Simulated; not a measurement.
# In3, r2SCAN with spin-orbit coupling: a self-consistent calculation at fixed positions

Program: an electronic-structure code (development build), plane waves with its own PAW datasets. The cell is a crystal's, with a point defect. It was generated, and needn't be a real material.

## Input

Lengths are in Å, energies in eV and positions fractional. Keys for the starting density, mixing and convergence are left out.

```yaml
crystal:
  lattice:
    - [4.394377, 0.033298, -0.015326]
    - [0.033298, 4.521956, 0.148435]
    - [-0.015326, 0.148435, 4.606999]
  atoms:
    - { symbol: In, position: [0.992081, 0.461206, 0.518704] }
    - { symbol: In, position: [0.509087, 0.021282, 0.477648] }
    - { symbol: In, position: [0.526302, 0.466412, 0.043459] }
kpoints:
  mp_grid: { grid: [4, 4, 4], shift: [0.5, 0.0, 0.5] }
magnetization:
  noncollinear: true
  spin_orbit: true
scf:
  occupations: { method: fermi_dirac }
hamiltonian:
  pseudopotentials: { kind: paw_fr }
  xc: r2scan
basis:
  ecutwfc: 500
```

## Result

- Free energy: -16806.1240 eV per cell, -5602.0413 eV per atom (its zero depends on the PAW datasets)
- Energy extrapolated to zero smearing: -16806.0941 eV per cell
- Valence electrons: 39
- k-points at the start of the run: 32
- Spin: spinor wavefunctions, with every site's spin moment under 0.01 μB

Electrons near each atom are the smooth valence density's integral over a sphere (radii in Å: In 1.40). The spheres may overlap, only waves up to 11 Å⁻¹ are summed, and the values aren't ionic charges.

| Atom | Electrons |
|---|---|
| In 1 | 11.41 |
| In 2 | 11.42 |
| In 3 | 11.41 |

Long-wave Fourier components of the smooth valence density, as its integral over the cell times exp(-iG·r), in electrons:

| h k l | d, Å | Re | Im |
|---|---|---|---|
| 0 0 1 | 4.600 | -10.2 | -2.91 |
| 0 1 0 | 4.514 | -9.52 | -5.80 |
| 1 0 0 | 4.394 | -9.61 | 2.65 |
| 0 1 1 | 3.332 | -8.24 | 1.50 |
| 1 0 -1 | 3.189 | -7.87 | -3.74 |
| 1 1 0 | 3.173 | -7.39 | -0.42 |
| 1 0 1 | 3.165 | -7.08 | 4.53 |
| 1 -1 0 | 3.125 | -8.14 | -1.99 |
| 0 1 -1 | 3.122 | -7.05 | 1.25 |
| 1 1 1 | 2.662 | 19.9 | -0.66 |
| 1 -1 -1 | 2.648 | 20.0 | -1.65 |
| 1 1 -1 | 2.564 | 18.2 | 2.51 |
| 1 -1 1 | 2.526 | 17.3 | -4.43 |
| 0 0 2 | 2.300 | 15.9 | -2.67 |

This state isn't known to be the ground state.
